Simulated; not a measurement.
# Co2F4, RPBE +U: a self-consistent calculation at fixed positions

Program: an electronic-structure code (development build), plane waves with its own PAW datasets. The cell is strained, with displaced atoms. It was generated, and needn't be a real material.

## Input

Lengths are in Å, energies in eV and positions fractional. Keys for the starting density, mixing and convergence are left out.

```yaml
crystal:
  lattice:
    - [4.698132, 0.15187, 0.117998]
    - [0.15187, 4.874157, -0.019437]
    - [0.079964, -0.013172, 3.104189]
  atoms:
    - { symbol: Co, position: [0.998229, 0.992854, 0.989741] }
    - { symbol: Co, position: [0.513136, 0.516071, 0.506173] }
    - { symbol: F, position: [0.292922, 0.300734, 0.009172] }
    - { symbol: F, position: [0.19072, 0.808426, 0.512481] }
    - { symbol: F, position: [0.698684, 0.690377, 0.989844] }
    - { symbol: F, position: [0.791448, 0.19048, 0.504762] }
kpoints:
  mp_grid: { grid: [4, 4, 6], shift: [0.0, 0.5, 0.0] }
magnetization:
  spin_polarized: true
scf:
  occupations: { method: cold, width: 0.1248 }
hamiltonian:
  pseudopotentials: { kind: paw }
  xc: rpbe
  hubbard:
    projectors: all-electron-ortho-atomic
    sites:
      - { species: Co, l: d, u_eff: 6.44 }
      - { species: F, l: p, u_eff: 0.0 }
    v: [{ species: [Co, F], l: [d, p], v: 0.32, r_cut: 2.266 }]
basis:
  ecutwfc: 420
```

## Result

- Free energy: -13501.6159 eV per cell, -2250.2693 eV per atom (its zero depends on the PAW datasets)
- Energy extrapolated to zero smearing: -13501.6159 eV per cell
- Valence electrons: 62
- k-points at the start of the run: 48
- Spin: collinear
- Total spin moment of the cell: about 0.0 μB

Electrons near each atom are the smooth valence density's integral over a sphere (radii in Å: Co 1.39, F 0.96). The spheres may overlap, only waves up to 11 Å⁻¹ are summed, and the values aren't ionic charges. The spin moments are the program's own, from other spheres that don't overlap.

| Atom | Electrons | Spin moment, μB |
|---|---|---|
| Co 1 | 16.46 | 2.56 |
| Co 2 | 16.38 | -2.62 |
| F 3 | 6.74 | -0.01 |
| F 4 | 6.81 | 0.02 |
| F 5 | 6.78 | -0.03 |
| F 6 | 6.78 | 0.02 |

Long-wave Fourier components of the smooth valence density, as the integral over the cell of the density times exp(-iG·r), in electrons:

| h k l | d, Å | Re | Im |
|---|---|---|---|
| 0 1 0 | 4.867 | 0.34 | 1.97 |
| 1 0 0 | 4.686 | 0.28 | 1.45 |
| 1 1 0 | 3.489 | 28.4 | -1.47 |
| 1 -1 0 | 3.273 | 28.3 | -0.68 |
| 0 0 1 | 3.101 | -0.01 | 1.94 |
| 1 0 1 | 2.649 | 16.6 | -0.64 |
| 0 1 -1 | 2.628 | 16.7 | -1.21 |
| 0 1 1 | 2.603 | 14.9 | -0.27 |
| 1 0 -1 | 2.527 | 17.0 | -1.52 |
| 0 2 0 | 2.433 | 7.42 | -1.70 |
| 1 1 1 | 2.354 | -16.2 | 3.24 |
| 2 0 0 | 2.343 | 6.38 | -2.81 |
| 1 -1 1 | 2.301 | 16.4 | 0.55 |
| 1 1 -1 | 2.283 | -16.5 | 0.01 |

This state isn't known to be the ground state.
